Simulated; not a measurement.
# Cu6Nb2S8, PBE: a self-consistent calculation at fixed positions

Program: an electronic-structure code (development build), plane waves with its own PAW datasets. The cell is a slab in vacuum. It was generated, and needn't be a real material.

## Input

Lengths are in Å, energies in eV and positions fractional. Keys for the starting density, mixing and convergence are left out.

```yaml
crystal:
  lattice:
    - [5.632009, 0.0, 0.0]
    - [-0.039883, 8.036532, 0.0]
    - [0.0, 0.0, 18.021678]
  atoms:
    - { symbol: Cu, position: [0.488328, 0.383428, 0.163891], spin: 1.0 }
    - { symbol: Cu, position: [0.482463, 0.890511, 0.382101], spin: -1.0 }
    - { symbol: Cu, position: [0.011235, 0.640771, 0.069456], spin: 1.0 }
    - { symbol: Cu, position: [0.981025, 0.144355, 0.271758], spin: -1.0 }
    - { symbol: Cu, position: [0.017793, 0.143082, 0.049326], spin: 1.0 }
    - { symbol: Cu, position: [0.97189, 0.629354, 0.275587], spin: -1.0 }
    - { symbol: Nb, position: [0.982931, 0.390895, 0.169543], spin: 1.0 }
    - { symbol: Nb, position: [0.978178, 0.9068, 0.379492], spin: -1.0 }
    - { symbol: S, position: [0.275789, 0.636892, 0.169137], spin: 0.0 }
    - { symbol: S, position: [0.225232, 0.129509, 0.390116], spin: 0.0 }
    - { symbol: S, position: [0.229383, 0.139828, 0.160291], spin: 0.0 }
    - { symbol: S, position: [0.21728, 0.658309, 0.399985], spin: 0.0 }
    - { symbol: S, position: [0.708961, 0.873266, 0.048575], spin: 0.0 }
    - { symbol: S, position: [0.74381, 0.40999, 0.274578], spin: 0.0 }
    - { symbol: S, position: [0.768295, 0.377496, 0.044589], spin: 0.0 }
    - { symbol: S, position: [0.786633, 0.886212, 0.281266], spin: 0.0 }
kpoints:
  mp_grid: { grid: [3, 3, 1], shift: [0.0, 0.0, 0.0] }
magnetization:
  spin_polarized: true
scf:
  occupations: { method: fermi_dirac }
hamiltonian:
  pseudopotentials: { kind: paw }
  xc: pbe
basis:
  ecutwfc: 420
```

## Result

- Free energy: -56073.7822 eV per cell, -3504.6114 eV per atom (its zero depends on the PAW datasets)
- Energy extrapolated to zero smearing: -56073.7188 eV per cell
- Valence electrons: 188
- k-points at the start of the run: 5
- Spin: collinear
- Total spin moment of the cell: about 0.0 μB

Electrons near each atom are the smooth valence density's integral over a sphere (radii in Å: Cu 1.40, Nb 1.40, S 1.32). The spheres may overlap, only waves up to 11 Å⁻¹ are summed, and the values aren't ionic charges. The spin moments are the program's own, from other spheres that don't overlap.

| Atom | Electrons | Spin moment, μB |
|---|---|---|
| Cu 1 | 18.44 | 0.00 |
| Cu 2 | 18.37 | -0.04 |
| Cu 3 | 18.28 | 0.07 |
| Cu 4 | 18.51 | -0.01 |
| Cu 5 | 18.24 | 0.05 |
| Cu 6 | 18.64 | 0.00 |
| Nb 7 | 11.38 | -0.01 |
| Nb 8 | 11.71 | -0.27 |
| S 9 | 5.25 | 0.01 |
| S 10 | 5.36 | -0.01 |
| S 11 | 5.32 | 0.01 |
| S 12 | 5.23 | -0.01 |
| S 13 | 4.94 | 0.50 |
| S 14 | 5.45 | 0.00 |
| S 15 | 5.20 | 0.01 |
| S 16 | 5.69 | 0.01 |

Long-wave Fourier components of the smooth valence density, as its integral over the cell times exp(-iG·r), in electrons:

| h k l | d, Å | Re | Im |
|---|---|---|---|
| 0 0 1 | 18.022 | 28.1 | -132 |
| 0 0 2 | 9.011 | -24.5 | -11.4 |
| 0 1 0 | 8.037 | -0.21 | -1.47 |
| 0 1 1 | 7.340 | -31.1 | -18.6 |
| 0 1 -1 | 7.340 | -24.7 | -30.4 |
| 0 0 3 | 6.007 | 24.8 | -30.4 |
| 0 1 2 | 5.998 | -16.4 | 51.9 |
| 0 1 -2 | 5.998 | 47.3 | -33.9 |
| 1 0 0 | 5.632 | 56.7 | 1.26 |
| 1 0 1 | 5.376 | 27.5 | -30.8 |
| 1 0 -1 | 5.376 | 24.5 | 43.8 |
| 0 1 3 | 4.812 | 52.1 | 6.76 |
| 0 1 -3 | 4.812 | 20.5 | 40.0 |
| 1 0 2 | 4.776 | -6.98 | -16.9 |

This state isn't known to be the ground state.
